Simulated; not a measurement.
# C4B4Nd2Br4Be2, r2SCAN +U: a self-consistent calculation at fixed positions

Program: an electronic-structure code (development build), plane waves with its own PAW datasets. The cell is a stack of two films. It was generated, and needn't be a real material.

## Input

Lengths are in Å, energies in eV and positions fractional. Keys for the starting density, mixing and convergence are left out.

```yaml
crystal:
  lattice:
    - [5.641185, 0.075383, 0.089596]
    - [0.075562, 5.532937, 0.003845]
    - [0.155181, 0.006644, 9.692524]
  atoms:
    - { symbol: C, position: [0.351743, 0.377875, 0.272841] }
    - { symbol: C, position: [0.516726, 0.884719, 0.286139] }
    - { symbol: C, position: [0.004195, 0.032345, 0.289243] }
    - { symbol: C, position: [0.837949, 0.551693, 0.286915] }
    - { symbol: B, position: [0.536957, 0.567449, 0.29534] }
    - { symbol: B, position: [0.31787, 0.054212, 0.288113] }
    - { symbol: B, position: [0.791654, 0.857715, 0.277185] }
    - { symbol: B, position: [0.025036, 0.3308, 0.287556] }
    - { symbol: Nd, position: [0.175845, 0.706473, 0.1012] }
    - { symbol: Nd, position: [0.672907, 0.2156, 0.094617] }
    - { symbol: Br, position: [0.5969, 0.969939, 0.814663] }
    - { symbol: Br, position: [0.611948, 0.583479, 0.53874] }
    - { symbol: Br, position: [0.116477, 0.974988, 0.550832] }
    - { symbol: Br, position: [0.086596, 0.564774, 0.791278] }
    - { symbol: Be, position: [0.839513, 0.758971, 0.668647] }
    - { symbol: Be, position: [0.352021, 0.759113, 0.677099] }
kpoints:
  mp_grid: { grid: [3, 3, 2], shift: [0.5, 0.5, 0.5] }
magnetization:
  spin_polarized: false
scf:
  occupations: { method: fermi_dirac }
hamiltonian:
  pseudopotentials: { kind: paw }
  xc: r2scan
  hubbard:
    projectors: all-electron-ortho-atomic
    sites: [{ species: Nd, l: f, u_eff: 6.16 }]
basis:
  ecutwfc: 500
```

## Result

- Free energy: -27675.4211 eV per cell, -1729.7138 eV per atom (its zero depends on the PAW datasets)
- Energy extrapolated to zero smearing: -27675.3229 eV per cell
- Valence electrons: 88
- k-points at the start of the run: 9
- Spin: not polarised

Electrons near each atom are the smooth valence density's integral over a sphere (radii in Å: C 1.06, B 1.15, Nd 1.40, Br 1.40, Be 1.31). The spheres may overlap, only waves up to 11 Å⁻¹ are summed, and the values aren't ionic charges.

| Atom | Electrons |
|---|---|
| C 1 | 3.99 |
| C 2 | 4.29 |
| C 3 | 4.04 |
| C 4 | 4.04 |
| B 5 | 3.40 |
| B 6 | 3.39 |
| B 7 | 3.57 |
| B 8 | 3.17 |
| Nd 9 | 11.64 |
| Nd 10 | 11.66 |
| Br 11 | 6.20 |
| Br 12 | 6.26 |
| Br 13 | 6.19 |
| Br 14 | 6.26 |
| Be 15 | 2.24 |
| Be 16 | 2.19 |

Eigenvalues of the Hubbard occupation matrices (for one spin):

- Nd 9 4f: 0.00 0.00 0.00 0.00 0.01 0.81 0.98
- Nd 10 4f: 0.00 0.00 0.00 0.00 0.01 0.82 0.98

Long-wave Fourier components of the smooth valence density, as its integral over the cell times exp(-iG·r), in electrons:

| h k l | d, Å | Re | Im |
|---|---|---|---|
| 0 0 1 | 9.689 | 5.16 | -22.1 |
| 1 0 0 | 5.638 | -0.71 | 0.87 |
| 0 1 0 | 5.531 | 1.22 | 9.31 |
| 1 0 1 | 4.942 | -0.12 | 1.37 |
| 0 0 2 | 4.844 | -14.2 | -11.0 |
| 1 0 -1 | 4.807 | -1.03 | -0.69 |
| 0 1 1 | 4.805 | -5.45 | -3.17 |
| 0 1 -1 | 4.802 | 4.67 | -4.39 |
| 1 1 0 | 4.003 | 7.64 | 6.87 |
| 1 -1 0 | 3.896 | -11.3 | -3.03 |
| 1 0 2 | 3.733 | -2.49 | -0.50 |
| 1 1 1 | 3.730 | 4.75 | 9.95 |
| 1 1 -1 | 3.670 | 4.42 | 24.2 |
| 0 1 2 | 3.646 | 1.09 | -0.11 |

This state isn't known to be the ground state.
